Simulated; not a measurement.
# Tm2Ga4, PBE: a self-consistent calculation at fixed positions

Program: an electronic-structure code (development build), plane waves with its own PAW datasets. The cell matches entry 1522399 of the Crystallography Open Database, at 1.037 times its volume per atom.

## Input

Lengths are in Å, energies in eV and positions fractional. Keys for the starting density, mixing and convergence are left out.

```yaml
crystal:
  lattice:
    - [-2.12541004, 3.48111801, 4.08230542]
    - [2.12541004, -3.48111801, 4.08230542]
    - [2.12541004, 3.48111801, -4.08230542]
  atoms:
    - { symbol: Tm, position: [0.8116, 0.5616, 0.25], spin: 2.0 }
    - { symbol: Tm, position: [0.1884, 0.4384, 0.75], spin: 2.0 }
    - { symbol: Ga, position: [0.2117, 0.1608, 0.0509] }
    - { symbol: Ga, position: [0.6099, 0.1608, 0.4491] }
    - { symbol: Ga, position: [0.7883, 0.8392, 0.9491] }
    - { symbol: Ga, position: [0.3901, 0.8392, 0.5509] }
kpoints:
  mp_grid: { grid: [4, 5, 5], shift: [0.0, 0.5, 0.5] }
magnetization:
  spin_polarized: true
scf:
  occupations: { method: methfessel_paxton, width: 0.1152 }
hamiltonian:
  pseudopotentials: { kind: paw }
  xc: pbe
basis:
  ecutwfc: 420
```

## Result

- Free energy: -40958.3930 eV per cell, -6826.3988 eV per atom (its zero depends on the PAW datasets)
- Energy extrapolated to zero smearing: -40958.3814 eV per cell
- Valence electrons: 98
- k-points at the start of the run: 51
- Spin: collinear
- Total spin moment of the cell: about 2.6 μB

Electrons near each atom are the smooth valence density's integral over a sphere (radii in Å: Tm 1.40, Ga 1.40). The spheres may overlap, only waves up to 11 Å⁻¹ are summed, and the values aren't ionic charges. The spin moments are the program's own, from other spheres that don't overlap.

| Atom | Electrons | Spin moment, μB |
|---|---|---|
| Tm 1 | 20.93 | 1.35 |
| Tm 2 | 20.93 | 1.35 |
| Ga 3 | 12.19 | 0.00 |
| Ga 4 | 12.19 | 0.00 |
| Ga 5 | 12.19 | 0.00 |
| Ga 6 | 12.19 | 0.00 |

Long-wave Fourier components of the smooth valence density, as its integral over the cell times exp(-iG·r), in electrons:

| h k l | d, Å | Re | Im |
|---|---|---|---|
| 0 1 -1 | 5.298 | -2.91 | 0.00 |
| 1 0 0 | 5.298 | 2.90 | 0.00 |
| 1 1 -1 | 4.082 | 7.82 | 0.00 |
| 1 0 -1 | 3.770 | -11.0 | 0.00 |
| 0 1 0 | 3.770 | -11.0 | 0.00 |
| 1 -1 1 | 3.481 | -2.54 | 0.00 |
| 1 1 -2 | 2.712 | 30.4 | 0.00 |
| 0 2 -1 | 2.712 | 30.4 | 0.00 |
| 1 1 0 | 2.712 | -30.4 | 0.00 |
| 2 0 -1 | 2.712 | -30.4 | 0.00 |
| 0 2 -2 | 2.649 | -32.7 | 0.00 |
| 2 0 0 | 2.649 | -32.7 | 0.00 |
| 0 1 -2 | 2.558 | 40.4 | 0.00 |
| 1 0 1 | 2.558 | 40.4 | 0.00 |

A later search on this cell and these settings reached a state 1.7 meV per atom lower, so the state above isn't the ground state. An open f shell has many self-consistent states, and a run often ends in a higher one.
